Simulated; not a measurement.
# Ni4Er2Si4, PBE +U: a self-consistent calculation at fixed positions

Program: an electronic-structure code (development build), plane waves with its own PAW datasets. The cell is a known structure type with other elements put in, at an estimated volume. It was generated, and needn't be a real material.

## Input

Lengths are in Å, energies in eV and positions fractional. Keys for the starting density, mixing and convergence are left out.

```yaml
crystal:
  lattice:
    - [1.95952606, 5.87857817, -4.74057976]
    - [3.91905211, 0.0, 0.0]
    - [-1.95952606, 1.95952606, 4.74057976]
  atoms:
    - { symbol: Ni, position: [0.125, 0.25, 0.625], spin: 2.0 }
    - { symbol: Ni, position: [0.625, 0.25, 0.125], spin: -2.0 }
    - { symbol: Ni, position: [0.375, 0.75, 0.875], spin: 2.0 }
    - { symbol: Ni, position: [0.875, 0.75, 0.375], spin: -2.0 }
    - { symbol: Er, position: [0.0, 0.0, 0.0], spin: 3.0 }
    - { symbol: Er, position: [0.5, 0.0, 0.5], spin: -3.0 }
    - { symbol: Si, position: [0.305, 0.39, 0.085], spin: 0.0 }
    - { symbol: Si, position: [0.805, 0.39, 0.585], spin: 0.0 }
    - { symbol: Si, position: [0.195, 0.61, 0.415], spin: 0.0 }
    - { symbol: Si, position: [0.695, 0.61, 0.915], spin: 0.0 }
kpoints:
  mp_grid: { grid: [3, 5, 4], shift: [0.5, 0.5, 0.5] }
magnetization:
  spin_polarized: true
scf:
  occupations: { method: fermi_dirac }
hamiltonian:
  pseudopotentials: { kind: paw }
  xc: pbe
  hubbard:
    projectors: all-electron-ortho-atomic
    sites: [{ species: Er, l: f, u_eff: 5.06 }]
basis:
  ecutwfc: 420
```

## Result

- Free energy: -50082.5333 eV per cell, -5008.2533 eV per atom (its zero depends on the PAW datasets)
- Energy extrapolated to zero smearing: -50082.4325 eV per cell
- Valence electrons: 132
- k-points at the start of the run: 30
- Spin: collinear
- Total spin moment of the cell: about 0.0 μB

Electrons near each atom are the smooth valence density's integral over a sphere (radii in Å: Ni 1.38, Er 1.40, Si 1.40). The spheres may overlap, only waves up to 11 Å⁻¹ are summed, and the values aren't ionic charges. The spin moments are the program's own, from other spheres that don't overlap.

| Atom | Electrons | Spin moment, μB |
|---|---|---|
| Ni 1 | 17.92 | 0.00 |
| Ni 2 | 17.92 | 0.00 |
| Ni 3 | 17.92 | 0.00 |
| Ni 4 | 17.92 | 0.00 |
| Er 5 | 19.93 | 3.01 |
| Er 6 | 19.93 | -3.01 |
| Si 7 | 3.94 | 0.00 |
| Si 8 | 3.94 | 0.00 |
| Si 9 | 3.94 | 0.00 |
| Si 10 | 3.94 | 0.00 |

Long-wave Fourier components of the smooth valence density, as its integral over the cell times exp(-iG·r), in electrons:

| h k l | d, Å | Re | Im |
|---|---|---|---|
| 1 0 -1 | 4.741 | -25.8 | 0.00 |
| 1 0 1 | 3.622 | 26.8 | 0.00 |
| 2 0 0 | 3.622 | 26.8 | 0.00 |
| 0 1 0 | 3.622 | 26.8 | 0.00 |
| 1 1 -1 | 3.622 | 26.8 | 0.00 |
| 1 -1 1 | 2.771 | -21.8 | 0.00 |
| 2 1 0 | 2.771 | -21.8 | 0.00 |
| 0 0 2 | 2.460 | 25.5 | 0.00 |
| 3 0 -1 | 2.460 | 25.5 | 0.00 |
| 1 -1 -1 | 2.460 | 25.5 | 0.00 |
| 2 1 -2 | 2.460 | 25.5 | 0.00 |
| 1 1 1 | 2.392 | 72.3 | 0.00 |
| 0 1 -2 | 2.392 | 72.3 | 0.00 |
| 2 -1 0 | 2.392 | 72.3 | 0.00 |

This state isn't known to be the ground state. An open f shell has many self-consistent states, and a run often ends in a higher one.
